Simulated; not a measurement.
# SnTaO3, r2SCAN: a self-consistent calculation at fixed positions

Program: an electronic-structure code (development build), plane waves with its own PAW datasets. The cell matches entry 9009943 of the Crystallography Open Database, at 0.998 times its volume per atom.

## Input

Lengths are in Å, energies in eV and positions fractional. Keys for the starting density, mixing and convergence are left out.

```yaml
crystal:
  lattice:
    - [3.87738986, 0.0, 0.0]
    - [0.0, 3.87738986, 0.0]
    - [0.0, 0.0, 3.87738986]
  atoms:
    - { symbol: Sn, position: [0.0, 0.0, 0.0] }
    - { symbol: Ta, position: [0.5, 0.5, 0.5] }
    - { symbol: O, position: [0.0, 0.5, 0.5] }
    - { symbol: O, position: [0.5, 0.0, 0.5] }
    - { symbol: O, position: [0.5, 0.5, 0.0] }
kpoints:
  mp_grid: { grid: [5, 5, 5], shift: [0.0, 0.0, 0.0] }
magnetization:
  spin_polarized: false
scf:
  occupations: { method: fermi_dirac }
  lower_state_search: "off"
hamiltonian:
  pseudopotentials: { kind: paw }
  xc: r2scan
basis:
  ecutwfc: 500
```

## Result

- Free energy: -17690.4345 eV per cell, -3538.0869 eV per atom (its zero depends on the PAW datasets)
- Energy extrapolated to zero smearing: -17690.3878 eV per cell
- Valence electrons: 45
- k-points at the start of the run: 10
- Spin: not polarised

Electrons near each atom are the smooth valence density's integral over a sphere (radii in Å: Sn 1.40, Ta 1.40, O 0.95). The spheres may overlap, only waves up to 11 Å⁻¹ are summed, and the values aren't ionic charges.

| Atom | Electrons |
|---|---|
| Sn 1 | 12.03 |
| Ta 2 | 12.46 |
| O 3 | 5.88 |
| O 4 | 5.88 |
| O 5 | 5.88 |

Long-wave Fourier components of the smooth valence density, as its integral over the cell times exp(-iG·r), in electrons:

| h k l | d, Å | Re | Im |
|---|---|---|---|
| 0 0 1 | 3.877 | -3.64 | 0.00 |
| 0 1 0 | 3.877 | -3.64 | 0.00 |
| 1 0 0 | 3.877 | -3.64 | 0.00 |
| 0 1 1 | 2.742 | 9.09 | 0.00 |
| 0 1 -1 | 2.742 | 9.09 | 0.00 |
| 1 0 1 | 2.742 | 9.09 | 0.00 |
| 1 0 -1 | 2.742 | 9.09 | 0.00 |
| 1 1 0 | 2.742 | 9.09 | 0.00 |
| 1 -1 0 | 2.742 | 9.09 | 0.00 |
| 1 1 1 | 2.239 | 12.3 | 0.00 |
| 1 1 -1 | 2.239 | 12.3 | 0.00 |
| 1 -1 1 | 2.239 | 12.3 | 0.00 |
| 1 -1 -1 | 2.239 | 12.3 | 0.00 |
| 0 0 2 | 1.939 | 17.2 | 0.00 |

This state isn't known to be the ground state.
